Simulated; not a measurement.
# Li2V2O4, RPBE +U with spin-orbit coupling: a self-consistent calculation at fixed positions

Program: an electronic-structure code (development build), plane waves with its own PAW datasets. The cell is a known structure type with other elements put in, at an estimated volume. It was generated, and needn't be a real material.

## Input

Lengths are in Å, energies in eV and positions fractional. Keys for the starting density, mixing and convergence are left out.

```yaml
crystal:
  lattice:
    - [2.80529407, 0.0, 0.0]
    - [0.0, 5.76065691, 0.0]
    - [0.0, 0.0, 4.5781108]
  atoms:
    - { symbol: Li, position: [0.0, 0.5, 0.0] }
    - { symbol: Li, position: [0.5, 0.75, 0.5] }
    - { symbol: V, position: [0.0, 0.0, 0.0], spin: 2, spin_axis: [0.0, 0.0, 1.0] }
    - { symbol: V, position: [0.5, 0.25, 0.5], spin: -2, spin_axis: [0.0, 0.0, 1.0] }
    - { symbol: O, position: [0.0, 0.46, 0.5] }
    - { symbol: O, position: [0.5, 0.21, 0.0] }
    - { symbol: O, position: [0.5, 0.79, 0.0] }
    - { symbol: O, position: [0.0, 0.04, 0.5] }
kpoints:
  mp_grid: { grid: [6, 3, 4], shift: [0.5, 0.0, 0.5] }
magnetization:
  noncollinear: true
  spin_orbit: true
scf:
  occupations: { method: gaussian, width: 0.03 }
hamiltonian:
  pseudopotentials: { kind: paw_fr }
  xc: rpbe
  hubbard:
    projectors: all-electron-ortho-atomic
    sites: [{ species: V, l: d, u_eff: 5.23 }]
basis:
  ecutwfc: 420
```

## Result

- Free energy: -8520.3677 eV per cell, -1065.0460 eV per atom (its zero depends on the PAW datasets)
- Energy extrapolated to zero smearing: -8520.3677 eV per cell
- Valence electrons: 56
- k-points at the start of the run: 24
- Spin: spinor wavefunctions
- Total spin moment of the cell: about (0.0, 0.0, 0.0) μB

Electrons near each atom are the smooth valence density's integral over a sphere (radii in Å: Li 1.40, V 1.40, O 0.95). The spheres may overlap, only waves up to 11 Å⁻¹ are summed, and the values aren't ionic charges. The spin moments are the program's own, under a smooth weight round each atom that overlaps its neighbours', so an atom can show some of a neighbour's spin and they needn't add up to the total.

| Atom | Electrons | Spin moment (x, y, z), μB |
|---|---|---|
| Li 1 | 3.02 | 0.00, 0.00, -0.01 |
| Li 2 | 3.02 | 0.00, 0.00, 0.01 |
| V 3 | 13.56 | 0.00, 0.00, 1.64 |
| V 4 | 13.56 | 0.00, 0.00, -1.64 |
| O 5 | 5.86 | 0.00, 0.00, -0.26 |
| O 6 | 5.90 | 0.00, 0.00, 0.19 |
| O 7 | 5.86 | 0.00, 0.00, 0.26 |
| O 8 | 5.90 | 0.00, 0.00, -0.19 |

Eigenvalues of the Hubbard occupation matrices (spin and orbital together):

- V 3 3d: 0.07 0.09 0.12 0.14 0.15 0.17 0.28 0.32 0.99 0.99
- V 4 3d: 0.07 0.09 0.12 0.14 0.15 0.17 0.28 0.32 0.99 0.99

Long-wave Fourier components of the smooth valence density, as its integral over the cell times exp(-iG·r), in electrons:

| h k l | d, Å | Re | Im |
|---|---|---|---|
| 0 1 0 | 5.761 | 11.4 | -11.4 |
| 0 1 1 | 3.584 | 9.69 | 9.69 |
| 0 1 -1 | 3.584 | 9.69 | 9.69 |
| 1 1 0 | 2.522 | 3.50 | 3.50 |
| 1 -1 0 | 2.522 | 3.50 | -3.50 |
| 0 2 1 | 2.438 | 3.85 | 0.00 |
| 0 2 -1 | 2.438 | 3.85 | 0.00 |
| 1 0 1 | 2.392 | 1.88 | 0.00 |
| 1 0 -1 | 2.392 | 1.88 | 0.00 |
| 0 0 2 | 2.289 | 30.9 | 0.00 |
| 1 1 1 | 2.209 | 3.09 | -3.09 |
| 1 1 -1 | 2.209 | 3.09 | -3.09 |
| 1 -1 1 | 2.209 | 3.09 | 3.09 |
| 1 -1 -1 | 2.209 | 3.09 | 3.09 |

This state isn't known to be the ground state.
